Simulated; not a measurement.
# BrZn, a composed functional: a self-consistent calculation at fixed positions

Program: an electronic-structure code (development build), plane waves with its own PAW datasets. The cell is a known structure type with other elements put in, then strained and with its atoms displaced. It was generated, and needn't be a real material.

## Input

Lengths are in Å, energies in eV and positions fractional. Keys for the starting density, mixing and convergence are left out.

```yaml
crystal:
  lattice:
    - [0.143928, 3.129149, 2.94238]
    - [2.983964, 0.104866, 2.981442]
    - [3.115423, 3.299671, -0.026593]
  atoms:
    - { symbol: Br, position: [0.997575, 0.034442, 0.975268] }
    - { symbol: Zn, position: [0.541979, 0.476922, 0.45994] }
kpoints:
  mp_grid: { grid: [5, 5, 5], shift: [0.0, 0.5, 0.5] }
magnetization:
  spin_polarized: false
scf:
  occupations: { method: methfessel_paxton, width: 0.016 }
  lower_state_search: "off"
hamiltonian:
  pseudopotentials: { kind: paw }
  xc: { exchange: rpbe, correlation: lyp }
basis:
  ecutwfc: 420
```

## Result

- Free energy: -6114.6840 eV per cell, -3057.3420 eV per atom (its zero depends on the PAW datasets)
- Energy extrapolated to zero smearing: -6114.6839 eV per cell
- Valence electrons: 19
- k-points at the start of the run: 63
- Spin: not polarised

Electrons near each atom are the smooth valence density's integral over a sphere (radii in Å: Br 1.40, Zn 1.40). The spheres may overlap, only waves up to 11 Å⁻¹ are summed, and the values aren't ionic charges.

| Atom | Electrons |
|---|---|
| Br 1 | 6.02 |
| Zn 2 | 10.82 |

Long-wave Fourier components of the smooth valence density, as its integral over the cell times exp(-iG·r), in electrons:

| h k l | d, Å | Re | Im |
|---|---|---|---|
| 0 0 1 | 3.624 | -5.12 | -1.69 |
| 1 1 1 | 3.584 | -5.31 | -1.38 |
| 0 1 0 | 3.428 | -5.42 | -2.05 |
| 1 0 0 | 3.370 | -5.15 | 2.37 |
| 1 0 1 | 3.152 | 11.7 | 0.43 |
| 1 1 0 | 2.975 | 11.1 | -1.56 |
| 0 1 1 | 2.969 | 10.5 | 3.04 |
| 1 1 2 | 2.265 | 7.90 | 2.80 |
| 0 1 -1 | 2.187 | 7.94 | -1.16 |
| 2 1 1 | 2.140 | 7.79 | -0.92 |
| 1 2 1 | 2.107 | 7.39 | 1.59 |
| 1 0 -1 | 2.095 | 6.76 | -3.42 |
| 1 -1 0 | 2.070 | 6.95 | -2.43 |
| 1 0 2 | 1.940 | -5.54 | -1.31 |

This state isn't known to be the ground state.
